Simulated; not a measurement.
# Pd3Y, r2SCAN: a self-consistent calculation at fixed positions

Program: an electronic-structure code (development build), plane waves with its own PAW datasets. The cell is strained, with displaced atoms. It was generated, and needn't be a real material.

## Input

Lengths are in Å, energies in eV and positions fractional. Keys for the starting density, mixing and convergence are left out.

```yaml
crystal:
  lattice:
    - [4.14245, 0.014175, 0.013709]
    - [0.014175, 4.139072, -0.016724]
    - [0.013709, -0.016724, 4.123623]
  atoms:
    - { symbol: Pd, position: [0.023865, 0.48403, 0.523275] }
    - { symbol: Pd, position: [0.464178, 0.035162, 0.475111] }
    - { symbol: Pd, position: [0.483627, 0.518007, 0.980071] }
    - { symbol: "Y", position: [0.005558, 0.99986, 0.968321] }
kpoints:
  mp_grid: { grid: [4, 4, 5], shift: [0.0, 0.0, 0.0] }
magnetization:
  spin_polarized: false
scf:
  occupations: { method: fermi_dirac }
  lower_state_search: "off"
hamiltonian:
  pseudopotentials: { kind: paw }
  xc: r2scan
basis:
  ecutwfc: 500
```

## Result

- Free energy: -24820.1717 eV per cell, -6205.0429 eV per atom (its zero depends on the PAW datasets)
- Energy extrapolated to zero smearing: -24820.1542 eV per cell
- Valence electrons: 65
- k-points at the start of the run: 42
- Spin: not polarised

Electrons near each atom are the smooth valence density's integral over a sphere (radii in Å: Pd 1.40, Y 1.40). The spheres may overlap, only waves up to 11 Å⁻¹ are summed, and the values aren't ionic charges.

| Atom | Electrons |
|---|---|
| Pd 1 | 17.41 |
| Pd 2 | 17.39 |
| Pd 3 | 17.36 |
| Y 4 | 9.00 |

Long-wave Fourier components of the smooth valence density, as its integral over the cell times exp(-iG·r), in electrons:

| h k l | d, Å | Re | Im |
|---|---|---|---|
| 1 0 0 | 4.142 | -6.88 | -7.04 |
| 0 1 0 | 4.139 | -7.34 | -2.92 |
| 0 0 1 | 4.123 | -7.07 | 3.05 |
| 1 1 0 | 2.938 | -6.37 | 0.18 |
| 0 1 -1 | 2.933 | -5.71 | 8.75 |
| 1 0 1 | 2.932 | -6.48 | 5.88 |
| 1 -1 0 | 2.918 | -5.17 | 0.16 |
| 1 0 -1 | 2.913 | -6.52 | -0.14 |
| 0 1 1 | 2.909 | -6.45 | 1.08 |
| 1 1 -1 | 2.394 | 31.7 | -2.64 |
| 1 -1 1 | 2.394 | 29.1 | 5.46 |
| 1 1 1 | 2.392 | 31.6 | 1.40 |
| 1 -1 -1 | 2.370 | 31.1 | 1.67 |
| 2 0 0 | 2.071 | 25.1 | 2.48 |

This state isn't known to be the ground state.
